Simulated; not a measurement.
# Yb2Se2, r2SCAN +U: a self-consistent calculation at fixed positions

Program: an electronic-structure code (development build), plane waves with its own PAW datasets. The cell matches entry 9008774 of the Crystallography Open Database, at 0.975 times its volume per atom.

## Input

Lengths are in Å, energies in eV and positions fractional. Keys for the starting density, mixing and convergence are left out.

```yaml
crystal:
  lattice:
    - [2.9092914, 2.9092914, 5.81858281]
    - [5.81858281, 2.9092914, 2.9092914]
    - [2.9092914, 5.81858281, 2.9092914]
  atoms:
    - { symbol: Yb, position: [0.0, 0.0, 0.0] }
    - { symbol: Yb, position: [0.5, 0.5, 0.5] }
    - { symbol: Se, position: [0.25, 0.25, 0.25] }
    - { symbol: Se, position: [0.75, 0.75, 0.75] }
kpoints:
  mp_grid: { grid: [5, 5, 5], shift: [0.5, 0.5, 0.5] }
magnetization:
  spin_polarized: false
scf:
  occupations: { method: fermi_dirac, width: 0.0198 }
hamiltonian:
  pseudopotentials: { kind: paw }
  xc: r2scan
  hubbard:
    projectors: all-electron-ortho-atomic
    sites: [{ species: Yb, l: f, u_eff: 4.15 }]
basis:
  ecutwfc: 500
```

## Result

- Free energy: -38576.4760 eV per cell, -9644.1190 eV per atom (its zero depends on the PAW datasets)
- Energy extrapolated to zero smearing: -38576.4760 eV per cell
- Valence electrons: 80
- k-points at the start of the run: 19
- Spin: not polarised

Electrons near each atom are the smooth valence density's integral over a sphere (radii in Å: Yb 1.40, Se 1.40). The spheres may overlap, only waves up to 11 Å⁻¹ are summed, and the values aren't ionic charges.

| Atom | Electrons |
|---|---|
| Yb 1 | 22.09 |
| Yb 2 | 22.09 |
| Se 3 | 15.20 |
| Se 4 | 15.20 |

Eigenvalues of the Hubbard occupation matrices (for one spin):

- Yb 1 4f: 0.99 0.99 0.99 1.00 1.00 1.00 1.00
- Yb 2 4f: 0.99 0.99 0.99 1.00 1.00 1.00 1.00

Long-wave Fourier components of the smooth valence density, as its integral over the cell times exp(-iG·r), in electrons:

| h k l | d, Å | Re | Im |
|---|---|---|---|
| 0 1 1 | 3.359 | 11.7 | 0.00 |
| 1 0 1 | 3.359 | 11.7 | 0.00 |
| 1 1 0 | 3.359 | 11.7 | 0.00 |
| 2 2 2 | 3.359 | 11.7 | 0.00 |
| 1 2 1 | 2.909 | 54.1 | 0.00 |
| 2 1 1 | 2.909 | 54.1 | 0.00 |
| 1 1 2 | 2.909 | 54.1 | 0.00 |
| 1 -1 0 | 2.057 | 40.7 | 0.00 |
| 0 1 -1 | 2.057 | 40.7 | 0.00 |
| 1 0 -1 | 2.057 | 40.7 | 0.00 |
| 2 3 3 | 2.057 | 40.7 | 0.00 |
| 3 2 3 | 2.057 | 40.7 | 0.00 |
| 3 3 2 | 2.057 | 40.7 | 0.00 |
| 0 2 0 | 1.754 | 7.18 | 0.00 |

This state isn't known to be the ground state.
